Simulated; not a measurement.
# Mn2Cl2O6, PBE: a self-consistent calculation at fixed positions

Program: an electronic-structure code (development build), plane waves with its own PAW datasets. The cell is a known structure type with other elements put in, at an estimated volume. It was generated, and needn't be a real material.

## Input

Lengths are in Å, energies in eV and positions fractional. Keys for the starting density, mixing and convergence are left out.

```yaml
crystal:
  lattice:
    - [2.55814046, 4.43082082, 0.0]
    - [-2.55814046, 4.43082082, 0.0]
    - [0.0, -2.95388055, 5.11213253]
  atoms:
    - { symbol: Mn, position: [0.0, 0.0, 0.0] }
    - { symbol: Mn, position: [0.5, 0.5, 0.5] }
    - { symbol: Cl, position: [0.25, 0.25, 0.75] }
    - { symbol: Cl, position: [0.75, 0.75, 0.25] }
    - { symbol: O, position: [0.5288, 0.9712, 0.75] }
    - { symbol: O, position: [0.25, 0.5288, 0.75] }
    - { symbol: O, position: [0.9712, 0.25, 0.75] }
    - { symbol: O, position: [0.4712, 0.0288, 0.25] }
    - { symbol: O, position: [0.75, 0.4712, 0.25] }
    - { symbol: O, position: [0.0288, 0.75, 0.25] }
kpoints:
  mp_grid: { grid: [4, 4, 4], shift: [0.0, 0.0, 0.0] }
magnetization:
  spin_polarized: false
scf:
  occupations: { method: fermi_dirac, width: 0.097 }
hamiltonian:
  pseudopotentials: { kind: paw }
  xc: pbe
basis:
  ecutwfc: 420
```

## Result

- Free energy: -13334.2709 eV per cell, -1333.4271 eV per atom (its zero depends on the PAW datasets)
- Energy extrapolated to zero smearing: -13334.0269 eV per cell
- Valence electrons: 80
- k-points at the start of the run: 13
- Spin: not polarised

Electrons near each atom are the smooth valence density's integral over a sphere (radii in Å: Mn 1.40, Cl 1.28, O 0.95). The spheres may overlap, only waves up to 11 Å⁻¹ are summed, and the values aren't ionic charges.

| Atom | Electrons |
|---|---|
| Mn 1 | 14.10 |
| Mn 2 | 14.10 |
| Cl 3 | 10.07 |
| Cl 4 | 10.07 |
| O 5 | 6.00 |
| O 6 | 6.00 |
| O 7 | 6.00 |
| O 8 | 6.00 |
| O 9 | 6.00 |
| O 10 | 6.00 |

Long-wave Fourier components of the smooth valence density, as its integral over the cell times exp(-iG·r), in electrons:

| h k l | d, Å | Re | Im |
|---|---|---|---|
| 1 1 0 | 3.836 | 8.53 | 0.00 |
| 0 1 -1 | 3.836 | 8.53 | 0.00 |
| 1 0 -1 | 3.836 | 8.53 | 0.00 |
| 0 1 1 | 2.899 | 31.8 | 0.00 |
| 1 0 1 | 2.899 | 31.8 | 0.00 |
| 1 1 -2 | 2.899 | 31.8 | 0.00 |
| 2 1 -1 | 2.558 | 13.8 | 0.00 |
| 1 2 -1 | 2.558 | 13.8 | 0.00 |
| 1 -1 0 | 2.558 | 13.8 | 0.00 |
| 0 0 2 | 2.556 | -9.04 | 0.00 |
| 2 1 0 | 2.288 | 16.4 | 0.00 |
| 1 2 0 | 2.288 | -16.4 | 0.00 |
| 1 2 -2 | 2.288 | 16.4 | 0.00 |
| 2 1 -2 | 2.288 | -16.4 | 0.00 |

This state isn't known to be the ground state.
